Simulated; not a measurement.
# Cl2Tl2, a composed functional: a self-consistent calculation at fixed positions

Program: an electronic-structure code (development build), plane waves with its own PAW datasets. The cell is a known structure type with other elements put in, at an estimated volume. It was generated, and needn't be a real material.

## Input

Lengths are in Å, energies in eV and positions fractional. Keys for the starting density, mixing and convergence are left out.

```yaml
crystal:
  lattice:
    - [0.0, 3.855666, 3.855666]
    - [3.855666, 0.0, 3.855666]
    - [3.855666, 3.855666, 0.0]
  atoms:
    - { symbol: Cl, position: [0.125, 0.125, 0.125] }
    - { symbol: Cl, position: [0.875, 0.875, 0.875] }
    - { symbol: Tl, position: [0.375, 0.375, 0.375] }
    - { symbol: Tl, position: [0.625, 0.625, 0.625] }
kpoints:
  mp_grid: { grid: [2, 2, 2], shift: [0, 0, 0] }
magnetization:
  spin_polarized: false
scf:
  occupations: { method: fermi_dirac }
hamiltonian:
  pseudopotentials: { kind: paw }
  xc:
    exchange: hjs_pbesol
    correlation: pbesol
    exx: { coeff: 0.296, omega: 0.154 }
basis:
  ecutwfc: 420
```

## Result

The hybrid ran on the mesh above. Its free energy and density were then corrected to a 4×4×4 mesh, by adding the change that a PBEsol run showed between the two meshes.

- Free energy: -24828.8178 eV per cell, -6207.2044 eV per atom (its zero depends on the PAW datasets)
- Valence electrons: 40
- k-points at the start of the run: 3
- Spin: not polarised

Electrons near each atom are the smooth valence density's integral over a sphere (radii in Å: Cl 1.28, Tl 1.40). The spheres may overlap, only waves up to 11 Å⁻¹ are summed, and the values aren't ionic charges.

| Atom | Electrons |
|---|---|
| Cl 1 | 6.15 |
| Cl 2 | 6.15 |
| Tl 3 | 11.09 |
| Tl 4 | 11.09 |

Long-wave Fourier components of the smooth valence density, as its integral over the cell times exp(-iG·r), in electrons:

| h k l | d, Å | Re | Im |
|---|---|---|---|
| 0 0 1 | 4.452 | -5.75 | 0.00 |
| 0 1 0 | 4.452 | -5.75 | 0.00 |
| 1 0 0 | 4.452 | -5.75 | 0.00 |
| 1 1 1 | 4.452 | 5.75 | 0.00 |
| 0 1 -1 | 2.726 | 18.5 | 0.00 |
| 1 0 -1 | 2.726 | 18.5 | 0.00 |
| 1 1 2 | 2.726 | -18.5 | 0.00 |
| 1 2 1 | 2.726 | -18.5 | 0.00 |
| 1 -1 0 | 2.726 | 18.5 | 0.00 |
| 2 1 1 | 2.726 | -18.5 | 0.00 |
| 0 1 2 | 2.325 | 4.11 | 0.00 |
| 0 2 1 | 2.325 | 4.11 | 0.00 |
| 1 0 2 | 2.325 | 4.11 | 0.00 |
| 1 1 -1 | 2.325 | -4.11 | 0.00 |

This state isn't known to be the ground state.
